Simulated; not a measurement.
# CaPb3, r2SCAN: a self-consistent calculation at fixed positions

Program: an electronic-structure code (development build), plane waves with its own PAW datasets. The cell is strained, with displaced atoms. It was generated, and needn't be a real material.

## Input

Lengths are in Å, energies in eV and positions fractional. Keys for the starting density, mixing and convergence are left out.

```yaml
crystal:
  lattice:
    - [5.007625, 0.004845, -0.023723]
    - [0.004845, 5.056716, -0.014826]
    - [-0.023723, -0.014826, 4.999631]
  atoms:
    - { symbol: Ca, position: [0.021555, 0.006024, 0.009154] }
    - { symbol: Pb, position: [0.995539, 0.516566, 0.512635] }
    - { symbol: Pb, position: [0.508359, 0.995881, 0.503242] }
    - { symbol: Pb, position: [0.517307, 0.492315, 0.97729] }
kpoints:
  mp_grid: { grid: [4, 4, 4], shift: [0.5, 0.0, 0.0] }
magnetization:
  spin_polarized: false
scf:
  occupations: { method: fermi_dirac }
  lower_state_search: "off"
hamiltonian:
  pseudopotentials: { kind: paw }
  xc: r2scan
basis:
  ecutwfc: 500
```

## Result

- Free energy: -37585.7753 eV per cell, -9396.4438 eV per atom (its zero depends on the PAW datasets)
- Energy extrapolated to zero smearing: -37585.7492 eV per cell
- Valence electrons: 52
- k-points at the start of the run: 32
- Spin: not polarised

Electrons near each atom are the smooth valence density's integral over a sphere (radii in Å: Ca 1.40, Pb 1.40). The spheres may overlap, only waves up to 11 Å⁻¹ are summed, and the values aren't ionic charges.

| Atom | Electrons |
|---|---|
| Ca 1 | 8.34 |
| Pb 2 | 11.99 |
| Pb 3 | 11.99 |
| Pb 4 | 12.00 |

Long-wave Fourier components of the smooth valence density, as its integral over the cell times exp(-iG·r), in electrons:

| h k l | d, Å | Re | Im |
|---|---|---|---|
| 0 1 0 | 5.057 | -3.18 | 0.60 |
| 1 0 0 | 5.007 | -3.24 | 1.03 |
| 0 0 1 | 4.999 | -3.32 | 2.20 |
| 0 1 -1 | 3.566 | -2.51 | 0.33 |
| 1 1 0 | 3.561 | -2.62 | -0.71 |
| 1 0 -1 | 3.555 | -2.24 | 0.47 |
| 1 -1 0 | 3.555 | -2.57 | -2.45 |
| 0 1 1 | 3.545 | -2.55 | -3.90 |
| 1 0 1 | 3.521 | -2.64 | -1.68 |
| 1 1 -1 | 2.916 | 26.9 | -2.11 |
| 1 -1 -1 | 2.901 | 26.5 | -1.24 |
| 1 -1 1 | 2.893 | 26.8 | -1.26 |
| 1 1 1 | 2.886 | 26.6 | -2.09 |
| 0 2 0 | 2.528 | 22.9 | -0.69 |

This state isn't known to be the ground state.
